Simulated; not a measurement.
# Lu2I2Br2Rb2O2Fe, r2SCAN: a self-consistent calculation at fixed positions

Program: an electronic-structure code (development build), plane waves with its own PAW datasets. The cell is a stack of two films. It was generated, and needn't be a real material.

## Input

Lengths are in Å, energies in eV and positions fractional. Keys for the starting density, mixing and convergence are left out.

```yaml
crystal:
  lattice:
    - [4.416594, -0.046645, -4.9e-05]
    - [-0.046645, 4.261573, -0.058024]
    - [-0.000201, -0.239273, 17.614088]
  atoms:
    - { symbol: Lu, position: [0.947133, 0.985893, 0.224767], spin: 0.0 }
    - { symbol: Lu, position: [0.457208, 0.527572, 0.367836], spin: 0.0 }
    - { symbol: I, position: [0.426523, 0.515647, 0.10978], spin: 0.0 }
    - { symbol: I, position: [0.974457, 0.0302, 0.480439], spin: 0.0 }
    - { symbol: Br, position: [0.961699, 0.518611, 0.289035], spin: 0.0 }
    - { symbol: Br, position: [0.458222, 0.054296, 0.287283], spin: 0.0 }
    - { symbol: Rb, position: [0.57516, 0.535088, 0.779553], spin: 0.0 }
    - { symbol: Rb, position: [0.046001, 0.036635, 0.925631], spin: 0.0 }
    - { symbol: O, position: [0.58194, 0.565537, 0.947531], spin: 0.0 }
    - { symbol: O, position: [0.100893, 0.069068, 0.764397], spin: 0.0 }
    - { symbol: Fe, position: [0.105032, 0.053282, 0.669632], spin: 4.0 }
kpoints:
  mp_grid: { grid: [4, 4, 1], shift: [0.5, 0.0, 0.0] }
magnetization:
  spin_polarized: true
scf:
  occupations: { method: fermi_dirac }
hamiltonian:
  pseudopotentials: { kind: paw }
  xc: r2scan
basis:
  ecutwfc: 500
```

## Result

- Free energy: -62307.7176 eV per cell, -5664.3380 eV per atom (its zero depends on the PAW datasets)
- Energy extrapolated to zero smearing: -62307.6570 eV per cell
- Valence electrons: 144
- k-points at the start of the run: 8
- Spin: collinear
- Total spin moment of the cell: about 3.8 μB

Electrons near each atom are the smooth valence density's integral over a sphere (radii in Å: Lu 1.40, I 1.40, Br 1.40, Rb 1.40, O 0.95, Fe 1.40). The spheres may overlap, only waves up to 11 Å⁻¹ are summed, and the values aren't ionic charges. The spin moments are the program's own, from other spheres that don't overlap.

| Atom | Electrons | Spin moment, μB |
|---|---|---|
| Lu 1 | 23.41 | 0.18 |
| Lu 2 | 23.14 | 0.25 |
| I 3 | 15.04 | -0.02 |
| I 4 | 15.05 | 0.00 |
| Br 5 | 6.72 | 0.02 |
| Br 6 | 6.68 | 0.03 |
| Rb 7 | 7.46 | -0.01 |
| Rb 8 | 7.46 | 0.00 |
| O 9 | 5.36 | -0.89 |
| O 10 | 5.68 | 0.15 |
| Fe 11 | 15.76 | 2.54 |

Long-wave Fourier components of the smooth valence density, as its integral over the cell times exp(-iG·r), in electrons:

| h k l | d, Å | Re | Im |
|---|---|---|---|
| 0 0 1 | 17.609 | -11.6 | -34.1 |
| 0 0 2 | 8.805 | -29.2 | 11.3 |
| 0 0 3 | 5.870 | 7.78 | -3.96 |
| 1 0 0 | 4.416 | 11.4 | -10.3 |
| 0 0 4 | 4.402 | 4.58 | 19.3 |
| 1 0 -1 | 4.284 | -17.1 | -7.35 |
| 1 0 1 | 4.283 | -3.90 | 13.9 |
| 0 1 0 | 4.260 | 12.2 | -1.36 |
| 0 1 -1 | 4.166 | -20.3 | -8.21 |
| 0 1 1 | 4.115 | -3.17 | 17.0 |
| 1 0 -2 | 3.948 | -5.58 | 20.1 |
| 1 0 2 | 3.946 | -17.5 | -17.3 |
| 0 1 -2 | 3.876 | -9.43 | 21.2 |
| 0 1 2 | 3.794 | -18.3 | -19.1 |

This state isn't known to be the ground state.
